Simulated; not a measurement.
# VO2Li, r2SCAN: a self-consistent calculation at fixed positions

Program: an electronic-structure code (development build), plane waves with its own PAW datasets. The cell is a slab in vacuum. It was generated, and needn't be a real material.

## Input

Lengths are in Å, energies in eV and positions fractional. Keys for the starting density, mixing and convergence are left out.

```yaml
crystal:
  lattice:
    - [4.918194, 0.0, 0.0]
    - [-0.952065, 5.175379, 0.0]
    - [0.0, 0.0, 18.22979291]
  atoms:
    - { symbol: V, position: [0.646654, 0.457385, 0.49236868], spin: 2.0 }
    - { symbol: O, position: [0.035568, 0.691052, 0.50640855] }
    - { symbol: O, position: [0.325427, 0.254519, 0.4662697] }
    - { symbol: Li, position: [0.420056, 0.953369, 0.5337303] }
kpoints:
  mp_grid: { grid: [4, 4, 1], shift: [0.0, 0.0, 0.0] }
magnetization:
  spin_polarized: true
scf:
  occupations: { method: fermi_dirac }
hamiltonian:
  pseudopotentials: { kind: paw }
  xc: r2scan
efield:
  axis: 3
  dipole_correction: true
basis:
  ecutwfc: 500
```

## Result

- Free energy: -4256.1015 eV per cell, -1064.0254 eV per atom (its zero depends on the PAW datasets)
- Energy extrapolated to zero smearing: -4256.0836 eV per cell
- Valence electrons: 28
- k-points at the start of the run: 10
- Spin: collinear
- Total spin moment of the cell: about 2.0 μB

Electrons near each atom are the smooth valence density's integral over a sphere (radii in Å: V 1.40, O 0.95, Li 1.40). The spheres may overlap, only waves up to 11 Å⁻¹ are summed, and the values aren't ionic charges. The spin moments are the program's own, from other spheres that don't overlap.

| Atom | Electrons | Spin moment, μB |
|---|---|---|
| V 1 | 12.12 | 1.54 |
| O 2 | 5.44 | -0.42 |
| O 3 | 5.55 | -0.28 |
| Li 4 | 2.52 | 0.01 |

Long-wave Fourier components of the smooth valence density, as its integral over the cell times exp(-iG·r), in electrons:

| h k l | d, Å | Re | Im |
|---|---|---|---|
| 0 0 1 | 18.230 | -27.4 | -1.10 |
| 0 0 2 | 9.115 | 25.8 | 2.09 |
| 0 0 3 | 6.077 | -23.4 | -2.90 |
| 0 1 0 | 5.175 | -10.3 | -2.54 |
| 0 1 1 | 4.979 | 8.62 | 3.20 |
| 0 1 -1 | 4.979 | 11.9 | 1.61 |
| 1 0 0 | 4.837 | -5.09 | 0.90 |
| 1 0 1 | 4.675 | 4.50 | -0.28 |
| 1 0 -1 | 4.675 | 5.40 | -1.73 |
| 0 0 4 | 4.557 | 20.5 | 3.45 |
| 0 1 2 | 4.500 | -6.87 | -3.57 |
| 0 1 -2 | 4.500 | -13.1 | -0.46 |
| 1 0 2 | 4.273 | -3.74 | -0.05 |
| 1 0 -2 | 4.273 | -5.37 | 2.70 |

This state isn't known to be the ground state.
